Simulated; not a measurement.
# NaCl, PBE: a self-consistent calculation at fixed positions

Program: an electronic-structure code (development build), plane waves with its own PAW datasets. The cell is a slab in vacuum. It was generated, and needn't be a real material.

## Input

Lengths are in Å, energies in eV and positions fractional. Keys for the starting density, mixing and convergence are left out.

```yaml
crystal:
  lattice:
    - [4.109412, 0.0, 0.0]
    - [1.902678, -3.421176, 0.0]
    - [0.0, 0.0, 18.71891857]
  atoms:
    - { symbol: Na, position: [0.090166, 0.990717, 0.45408606] }
    - { symbol: Cl, position: [0.741031, 0.811352, 0.54591394] }
kpoints:
  mp_grid: { grid: [5, 5, 1], shift: [0.5, 0.0, 0.0] }
magnetization:
  spin_polarized: false
scf:
  occupations: { method: fermi_dirac }
  lower_state_search: "off"
hamiltonian:
  pseudopotentials: { kind: paw }
  xc: pbe
efield:
  axis: 3
  dipole_correction: true
basis:
  ecutwfc: 420
```

## Result

- Free energy: -2567.6148 eV per cell, -1283.8074 eV per atom (its zero depends on the PAW datasets)
- Energy extrapolated to zero smearing: -2567.6006 eV per cell
- Valence electrons: 16
- k-points at the start of the run: 13
- Spin: not polarised

Electrons near each atom are the smooth valence density's integral over a sphere (radii in Å: Na 1.40, Cl 1.28). The spheres may overlap, only waves up to 11 Å⁻¹ are summed, and the values aren't ionic charges.

| Atom | Electrons |
|---|---|
| Na 1 | 8.22 |
| Cl 2 | 6.10 |

Long-wave Fourier components of the smooth valence density, as its integral over the cell times exp(-iG·r), in electrons:

| h k l | d, Å | Re | Im |
|---|---|---|---|
| 0 0 1 | 18.719 | -15.1 | -0.42 |
| 0 0 2 | 9.360 | 12.8 | 0.88 |
| 0 0 3 | 6.240 | -9.35 | -1.44 |
| 0 0 4 | 4.680 | 5.50 | 2.07 |
| 0 0 5 | 3.744 | -1.76 | -2.67 |
| 1 0 0 | 3.591 | 5.72 | 0.59 |
| 1 0 1 | 3.527 | -7.69 | -2.26 |
| 1 0 -1 | 3.527 | -3.22 | 1.23 |
| 1 1 0 | 3.453 | 2.12 | -2.03 |
| 0 1 0 | 3.421 | 8.52 | 4.27 |
| 1 1 1 | 3.396 | -3.39 | -0.83 |
| 1 1 -1 | 3.396 | -0.74 | 4.73 |
| 0 1 1 | 3.365 | -9.03 | -5.58 |
| 0 1 -1 | 3.365 | -7.20 | -2.48 |

This state isn't known to be the ground state.
